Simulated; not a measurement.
# H4Sr2N4, r2SCAN: a self-consistent calculation at fixed positions

Program: an electronic-structure code (development build), plane waves with its own PAW datasets. The cell is a known structure type with other elements put in, then strained and with its atoms displaced. It was generated, and needn't be a real material.

## Input

Lengths are in Å, energies in eV and positions fractional. Keys for the starting density, mixing and convergence are left out.

```yaml
crystal:
  lattice:
    - [-2.761791, 2.850724, 3.812868]
    - [2.748501, -2.763694, 3.738187]
    - [2.794777, 2.79668, -3.748081]
  atoms:
    - { symbol: H, position: [0.889024, 0.374565, 0.20933] }
    - { symbol: H, position: [0.408632, 0.108365, 0.459795] }
    - { symbol: H, position: [0.136332, 0.631088, 0.729236] }
    - { symbol: H, position: [0.633683, 0.902137, 0.529187] }
    - { symbol: Sr, position: [0.246915, 0.259984, 0.987635] }
    - { symbol: Sr, position: [0.799391, 0.776691, 0.033635] }
    - { symbol: "N", position: [0.369269, 0.871175, 0.2117] }
    - { symbol: "N", position: [0.817038, 0.674926, 0.507077] }
    - { symbol: "N", position: [0.669186, 0.173732, 0.845163] }
    - { symbol: "N", position: [0.142285, 0.325604, 0.487579] }
kpoints:
  mp_grid: { grid: [4, 4, 5], shift: [0.5, 0.0, 0.5] }
magnetization:
  spin_polarized: false
scf:
  occupations: { method: fermi_dirac, width: 0.0967 }
  lower_state_search: "off"
hamiltonian:
  pseudopotentials: { kind: paw }
  xc: r2scan
basis:
  ecutwfc: 500
```

## Result

- Free energy: -8707.7593 eV per cell, -870.7759 eV per atom (its zero depends on the PAW datasets)
- Energy extrapolated to zero smearing: -8707.6935 eV per cell
- Valence electrons: 44
- k-points at the start of the run: 40
- Spin: not polarised

Electrons near each atom are the smooth valence density's integral over a sphere (radii in Å: H 0.66, Sr 1.40, N 1.02). The spheres may overlap, only waves up to 11 Å⁻¹ are summed, and the values aren't ionic charges.

| Atom | Electrons |
|---|---|
| H 1 | 0.53 |
| H 2 | 0.66 |
| H 3 | 0.49 |
| H 4 | 0.54 |
| Sr 5 | 8.02 |
| Sr 6 | 8.04 |
| N 7 | 4.66 |
| N 8 | 4.47 |
| N 9 | 4.57 |
| N 10 | 4.50 |

Long-wave Fourier components of the smooth valence density, as its integral over the cell times exp(-iG·r), in electrons:

| h k l | d, Å | Re | Im |
|---|---|---|---|
| 1 0 0 | 4.572 | 1.53 | 0.94 |
| 1 0 -1 | 4.476 | 0.90 | -0.18 |
| 0 1 -1 | 4.472 | -1.16 | -0.29 |
| 0 1 0 | 4.460 | 1.89 | -0.79 |
| 0 0 1 | 3.979 | 5.99 | -1.61 |
| 1 -1 0 | 3.932 | 6.45 | 0.14 |
| 1 1 -1 | 3.775 | 6.67 | 1.84 |
| 1 -1 1 | 2.823 | 2.66 | -0.82 |
| 1 -1 -1 | 2.772 | 2.47 | -0.66 |
| 1 1 0 | 2.757 | -13.0 | 0.95 |
| 2 0 -1 | 2.749 | -12.3 | 3.39 |
| 1 1 -2 | 2.720 | -11.8 | 0.94 |
| 0 2 -1 | 2.698 | -11.7 | 2.11 |
| 1 0 1 | 2.411 | -5.01 | 0.81 |

This state isn't known to be the ground state.
